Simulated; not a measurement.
# LiNb, r2SCAN: a self-consistent calculation at fixed positions

Program: an electronic-structure code (development build), plane waves with its own PAW datasets. The cell is a known structure type with other elements put in, at an estimated volume. It was generated, and needn't be a real material.

## Input

Lengths are in Å, energies in eV and positions fractional. Keys for the starting density, mixing and convergence are left out.

```yaml
crystal:
  lattice:
    - [2.770237, 0.0, 0.0]
    - [0.0, 2.770237, 0.0]
    - [0.0, 0.0, 3.757523]
  atoms:
    - { symbol: Li, position: [0.0, 0.0, 0.0] }
    - { symbol: Nb, position: [0.5, 0.5, 0.5] }
kpoints:
  mp_grid: { grid: [6, 6, 5], shift: [0.5, 0.5, 0.5] }
magnetization:
  spin_polarized: false
scf:
  occupations: { method: fermi_dirac }
  lower_state_search: "off"
hamiltonian:
  pseudopotentials: { kind: paw }
  xc: r2scan
basis:
  ecutwfc: 500
```

## Result

- Free energy: -4767.5020 eV per cell, -2383.7510 eV per atom (its zero depends on the PAW datasets)
- Energy extrapolated to zero smearing: -4767.4778 eV per cell
- Valence electrons: 16
- k-points at the start of the run: 18
- Spin: not polarised

Electrons near each atom are the smooth valence density's integral over a sphere (radii in Å: Li 1.40, Nb 1.40). The spheres may overlap, only waves up to 11 Å⁻¹ are summed, and the values aren't ionic charges.

| Atom | Electrons |
|---|---|
| Li 1 | 3.40 |
| Nb 2 | 11.47 |

Long-wave Fourier components of the smooth valence density, as its integral over the cell times exp(-iG·r), in electrons:

| h k l | d, Å | Re | Im |
|---|---|---|---|
| 0 0 1 | 3.757 | -6.22 | 0.00 |
| 0 1 0 | 2.770 | -4.31 | 0.00 |
| 1 0 0 | 2.770 | -4.31 | 0.00 |
| 0 1 1 | 2.230 | 6.09 | 0.00 |
| 0 1 -1 | 2.230 | 6.09 | 0.00 |
| 1 0 1 | 2.230 | 6.09 | 0.00 |
| 1 0 -1 | 2.230 | 6.09 | 0.00 |
| 1 1 0 | 1.959 | 4.96 | 0.00 |
| 1 -1 0 | 1.959 | 4.96 | 0.00 |
| 0 0 2 | 1.879 | 4.82 | 0.00 |
| 1 1 1 | 1.737 | -1.36 | 0.00 |
| 1 1 -1 | 1.737 | -1.36 | 0.00 |
| 1 -1 1 | 1.737 | -1.36 | 0.00 |
| 1 -1 -1 | 1.737 | -1.36 | 0.00 |

This state isn't known to be the ground state.
